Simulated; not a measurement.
# CsAs2Ni2O8, PBE: a self-consistent calculation at fixed positions

Program: an electronic-structure code (development build), plane waves with its own PAW datasets. The cell is a crystal's, with a point defect. It was generated, and needn't be a real material.

## Input

Lengths are in Å, energies in eV and positions fractional. Keys for the starting density, mixing and convergence are left out.

```yaml
crystal:
  lattice:
    - [4.833452, 0.054385, -0.006449]
    - [-2.369627, 4.446778, -0.074469]
    - [-2.41129, 1.321352, 7.989669]
  atoms:
    - { symbol: Cs, position: [0.993677, 0.004614, 0.99965] }
    - { symbol: As, position: [0.43153, 0.566721, 0.285182] }
    - { symbol: As, position: [0.568729, 0.430837, 0.711004] }
    - { symbol: Ni, position: [0.142579, 0.827977, 0.498492] }
    - { symbol: Ni, position: [0.833179, 0.170935, 0.496349] }
    - { symbol: O, position: [0.366746, 0.652321, 0.072466] }
    - { symbol: O, position: [0.634874, 0.355462, 0.915727] }
    - { symbol: O, position: [0.437989, 0.219532, 0.33098] }
    - { symbol: O, position: [0.793869, 0.885481, 0.338866] }
    - { symbol: O, position: [0.113572, 0.562938, 0.34115] }
    - { symbol: O, position: [0.566585, 0.787052, 0.65343] }
    - { symbol: O, position: [0.227355, 0.128154, 0.659196] }
    - { symbol: O, position: [0.899332, 0.438224, 0.667856] }
kpoints:
  mp_grid: { grid: [4, 4, 3], shift: [0.5, 0.5, 0.5] }
magnetization:
  spin_polarized: false
scf:
  occupations: { method: methfessel_paxton, width: 0.0287 }
  lower_state_search: "off"
hamiltonian:
  pseudopotentials: { kind: paw }
  xc: pbe
total_charge: -2
basis:
  ecutwfc: 420
```

## Result

- Free energy: -31577.4734 eV per cell, -2429.0364 eV per atom (its zero depends on the PAW datasets)
- Energy extrapolated to zero smearing: -31577.4733 eV per cell
- Valence electrons: 125
- k-points at the start of the run: 24
- Spin: not polarised

Electrons near each atom are the smooth valence density's integral over a sphere (radii in Å: Cs 1.40, As 1.40, Ni 1.38, O 0.95). The spheres may overlap, only waves up to 11 Å⁻¹ are summed, and the values aren't ionic charges.

| Atom | Electrons |
|---|---|
| Cs 1 | 6.83 |
| As 2 | 16.44 |
| As 3 | 16.89 |
| Ni 4 | 17.82 |
| Ni 5 | 17.71 |
| O 6 | 5.76 |
| O 7 | 5.84 |
| O 8 | 5.78 |
| O 9 | 5.76 |
| O 10 | 5.78 |
| O 11 | 5.76 |
| O 12 | 5.81 |
| O 13 | 5.78 |

Long-wave Fourier components of the smooth valence density, as its integral over the cell times exp(-iG·r), in electrons:

| h k l | d, Å | Re | Im |
|---|---|---|---|
| 0 0 1 | 8.009 | -41.1 | -0.39 |
| 0 1 0 | 4.424 | -7.98 | -0.46 |
| 1 0 0 | 4.210 | -5.28 | 1.23 |
| 0 1 1 | 4.143 | 3.51 | -0.78 |
| 1 -1 -1 | 4.140 | -7.75 | 1.58 |
| 1 0 -1 | 4.065 | -0.66 | -0.79 |
| 0 0 2 | 4.004 | 6.73 | 0.71 |
| 1 -1 0 | 3.994 | 4.15 | -0.70 |
| 0 1 -1 | 3.648 | -23.9 | 0.63 |
| 1 0 1 | 3.461 | -26.3 | -1.40 |
| 1 -1 -2 | 3.426 | -24.4 | 1.33 |
| 1 0 -2 | 3.231 | 34.1 | -0.45 |
| 0 1 2 | 3.217 | 32.6 | 1.74 |
| 1 -1 1 | 3.191 | 29.4 | 0.65 |

This state isn't known to be the ground state.
